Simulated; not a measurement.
# H2O2FeC2, a composed functional: a self-consistent calculation at fixed positions

Program: an electronic-structure code (development build), plane waves with its own PAW datasets. The cell is a known structure type with other elements put in, at an estimated volume. It was generated, and needn't be a real material.

## Input

Lengths are in Å, energies in eV and positions fractional. Keys for the starting density, mixing and convergence are left out.

```yaml
crystal:
  lattice:
    - [2.6725, 0.0, 0.0]
    - [-1.336245, 2.314452, 0.0]
    - [0.0, 0.0, 28.102883]
  atoms:
    - { symbol: H, position: [0.66667, 0.33333, 0.38552] }
    - { symbol: O, position: [0.66667, 0.33333, 0.41882] }
    - { symbol: Fe, position: [0.0, 0.0, 0.45953] }
    - { symbol: O, position: [0.33333, 0.66667, 0.49966] }
    - { symbol: H, position: [0.33333, 0.66667, 0.53303] }
    - { symbol: C, position: [0.0, 0.0, 0.61502] }
    - { symbol: C, position: [0.66667, 0.33333, 0.61502] }
kpoints:
  mp_grid: { grid: [5, 5, 1], shift: [0, 0, 0] }
magnetization:
  spin_polarized: false
scf:
  occupations: { method: fermi_dirac }
hamiltonian:
  pseudopotentials: { kind: paw }
  xc:
    exchange: pbe
    correlation: pbe
    exx: [{ coeff: 0.192, omega: 0.627 }, { coeff: 0.074 }]
basis:
  ecutwfc: 420
```

## Result

The hybrid ran on the mesh above. Its free energy and density were then corrected to a 8×8×1 mesh, by adding the change that a PBE run showed between the two meshes.

- Free energy: -6145.1975 eV per cell, -877.8854 eV per atom (its zero depends on the PAW datasets)
- Valence electrons: 38
- k-points at the start of the run: 5
- Spin: not polarised

Electrons near each atom are the smooth valence density's integral over a sphere (radii in Å: H 0.66, O 0.95, Fe 1.40, C 1.06). The spheres may overlap, only waves up to 11 Å⁻¹ are summed, and the values aren't ionic charges.

| Atom | Electrons |
|---|---|
| H 1 | 1.14 |
| O 2 | 6.02 |
| Fe 3 | 17.21 |
| O 4 | 6.03 |
| H 5 | 1.13 |
| C 6 | 4.22 |
| C 7 | 4.22 |

Long-wave Fourier components of the smooth valence density, as its integral over the cell times exp(-iG·r), in electrons:

| h k l | d, Å | Re | Im |
|---|---|---|---|
| 0 0 1 | 28.103 | -34.3 | -2.11 |
| 0 0 2 | 14.051 | 24.8 | 5.57 |
| 0 0 3 | 9.368 | -13.2 | -10.5 |
| 0 0 4 | 7.026 | 3.79 | 15.7 |
| 0 0 5 | 5.621 | 1.16 | -18.9 |
| 0 0 6 | 4.684 | -1.76 | 18.6 |
| 0 0 7 | 4.015 | 0.03 | -14.7 |
| 0 0 8 | 3.513 | 1.54 | 8.70 |
| 0 0 9 | 3.123 | -1.42 | -2.80 |
| 0 0 10 | 2.810 | -0.47 | -1.13 |
| 0 0 11 | 2.555 | 3.12 | 2.43 |
| 0 0 12 | 2.342 | -5.20 | -1.75 |
| 0 1 0 | 2.314 | 6.42 | -1.41 |
| 1 0 0 | 2.314 | 6.42 | 1.41 |

This state isn't known to be the ground state.
